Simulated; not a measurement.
# SiAg2S4Ba, PBE: a self-consistent calculation at fixed positions

Program: an electronic-structure code (development build), plane waves with its own PAW datasets. The cell is a known structure type with other elements put in, then strained and with its atoms displaced. It was generated, and needn't be a real material.

## Input

Lengths are in Å, energies in eV and positions fractional. Keys for the starting density, mixing and convergence are left out.

```yaml
crystal:
  lattice:
    - [-3.34924, 3.344109, 3.960576]
    - [3.370147, -3.416546, 4.040075]
    - [3.317642, 3.384948, -4.022269]
  atoms:
    - { symbol: Si, position: [0.506098, 0.493047, 0.956069] }
    - { symbol: Ag, position: [0.720349, 0.263859, 0.478966] }
    - { symbol: Ag, position: [0.227427, 0.709152, 0.458064] }
    - { symbol: S, position: [0.546272, 0.530915, 0.369303] }
    - { symbol: S, position: [0.48173, 0.832819, 0.986845] }
    - { symbol: S, position: [0.145454, 0.159709, 0.611156] }
    - { symbol: S, position: [0.807689, 0.425906, 0.952948] }
    - { symbol: Ba, position: [0.041632, 0.02798, 0.021233] }
kpoints:
  mp_grid: { grid: [4, 4, 4], shift: [0.5, 0.5, 0.0] }
magnetization:
  spin_polarized: false
scf:
  occupations: { method: fermi_dirac }
  lower_state_search: "off"
hamiltonian:
  pseudopotentials: { kind: paw }
  xc: pbe
basis:
  ecutwfc: 420
```

## Result

- Free energy: -25381.2209 eV per cell, -3172.6526 eV per atom (its zero depends on the PAW datasets)
- Energy extrapolated to zero smearing: -25381.2208 eV per cell
- Valence electrons: 76
- k-points at the start of the run: 32
- Spin: not polarised

Electrons near each atom are the smooth valence density's integral over a sphere (radii in Å: Si 1.40, Ag 1.40, S 1.32, Ba 1.40). The spheres may overlap, only waves up to 11 Å⁻¹ are summed, and the values aren't ionic charges.

| Atom | Electrons |
|---|---|
| Si 1 | 4.12 |
| Ag 2 | 18.17 |
| Ag 3 | 17.98 |
| S 4 | 5.44 |
| S 5 | 5.48 |
| S 6 | 5.43 |
| S 7 | 5.62 |
| Ba 8 | 7.35 |

Long-wave Fourier components of the smooth valence density, as its integral over the cell times exp(-iG·r), in electrons:

| h k l | d, Å | Re | Im |
|---|---|---|---|
| 0 1 -1 | 5.196 | 3.72 | 0.36 |
| 0 1 0 | 5.144 | -5.45 | -2.79 |
| 1 0 -1 | 5.118 | 2.74 | 0.17 |
| 1 0 0 | 5.104 | -1.42 | -0.29 |
| 1 -1 0 | 4.765 | -19.8 | -2.65 |
| 0 0 1 | 4.721 | -20.7 | -5.19 |
| 1 1 -1 | 4.000 | -27.7 | -3.36 |
| 1 -1 1 | 3.364 | 22.7 | 6.11 |
| 1 -1 -1 | 3.344 | 22.8 | -1.79 |
| 0 2 -1 | 3.089 | 28.6 | 7.78 |
| 1 1 -2 | 3.066 | 27.9 | -13.4 |
| 2 0 -1 | 3.039 | 28.9 | 9.45 |
| 1 1 0 | 3.038 | 29.2 | -4.23 |
| 1 -2 1 | 2.840 | -2.72 | 3.01 |

This state isn't known to be the ground state.
